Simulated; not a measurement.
# HgMnCu2S4, PBE with spin-orbit coupling: a self-consistent calculation at fixed positions

Program: an electronic-structure code (development build), plane waves with its own PAW datasets. The cell is a known structure type with other elements put in, at an estimated volume. It was generated, and needn't be a real material.

## Input

Lengths are in Å, energies in eV and positions fractional. Keys for the starting density, mixing and convergence are left out.

```yaml
crystal:
  lattice:
    - [0.0, 5.503162, 0.0]
    - [5.503162, 0.0, 0.0]
    - [2.751581, 2.751581, -5.35542]
  atoms:
    - { symbol: Hg, position: [0.0, 0.0, 0.0] }
    - { symbol: Mn, position: [0.5, 0.5, 0.0], spin: 4.5, spin_axis: [-0.99035, 0.04341, -0.13164] }
    - { symbol: Cu, position: [0.25, 0.75, 0.5], spin: 1, spin_axis: [-0.99035, 0.04341, -0.13164] }
    - { symbol: Cu, position: [0.75, 0.25, 0.5], spin: 1, spin_axis: [-0.99035, 0.04341, -0.13164] }
    - { symbol: S, position: [0.60342, 0.60342, 0.27356] }
    - { symbol: S, position: [0.39658, 0.87698, 0.72644] }
    - { symbol: S, position: [0.12302, 0.12302, 0.27356] }
    - { symbol: S, position: [0.87698, 0.39658, 0.72644] }
kpoints:
  mp_grid: { grid: [4, 4, 4], shift: [0.0, 0.0, 0.0] }
magnetization:
  noncollinear: true
  spin_orbit: true
scf:
  occupations: { method: cold, width: 0.0873 }
hamiltonian:
  pseudopotentials: { kind: paw_fr }
  xc: pbe
basis:
  ecutwfc: 420
```

## Result

- Free energy: -34614.6675 eV per cell, -4326.8334 eV per atom (its zero depends on the PAW datasets)
- Energy extrapolated to zero smearing: -34614.6676 eV per cell
- Valence electrons: 97
- k-points at the start of the run: 64
- Spin: spinor wavefunctions
- Total spin moment of the cell: about (-3.0, 0.1, -0.1) μB

Electrons near each atom are the smooth valence density's integral over a sphere (radii in Å: Hg 1.40, Mn 1.40, Cu 1.40, S 1.32). The spheres may overlap, only waves up to 11 Å⁻¹ are summed, and the values aren't ionic charges. The spin moments are the program's own, under a smooth weight round each atom that overlaps its neighbours', so an atom can show some of a neighbour's spin and they needn't add up to the total.

| Atom | Electrons | Spin moment (x, y, z), μB |
|---|---|---|
| Hg 1 | 18.70 | 0.01, 0.00, 0.00 |
| Mn 2 | 14.26 | -3.42, 0.16, -0.08 |
| Cu 3 | 18.74 | 0.22, -0.01, 0.01 |
| Cu 4 | 18.74 | 0.22, -0.01, 0.01 |
| S 5 | 5.41 | 0.07, 0.00, 0.00 |
| S 6 | 5.41 | 0.07, 0.00, 0.00 |
| S 7 | 5.41 | 0.07, 0.00, 0.00 |
| S 8 | 5.41 | 0.07, 0.00, 0.00 |

Long-wave Fourier components of the smooth valence density, as its integral over the cell times exp(-iG·r), in electrons:

| h k l | d, Å | Re | Im |
|---|---|---|---|
| 0 0 1 | 5.355 | -7.27 | 0.00 |
| 0 1 0 | 4.895 | 3.01 | 0.00 |
| 0 1 1 | 4.895 | 3.01 | 0.00 |
| 1 0 0 | 4.895 | 3.01 | 0.00 |
| 1 0 1 | 4.895 | 3.01 | 0.00 |
| 1 1 1 | 3.891 | -5.38 | 0.00 |
| 1 -1 0 | 3.891 | -5.38 | 0.00 |
| 1 1 0 | 3.148 | 53.2 | -11.1 |
| 1 1 2 | 3.148 | 53.2 | 11.1 |
| 1 -1 1 | 3.148 | 53.2 | -11.1 |
| 1 -1 -1 | 3.148 | 53.2 | 11.1 |
| 0 1 2 | 2.995 | 2.72 | 0.00 |
| 0 1 -1 | 2.995 | 2.72 | 0.00 |
| 1 0 2 | 2.995 | 2.72 | 0.00 |

This state isn't known to be the ground state.
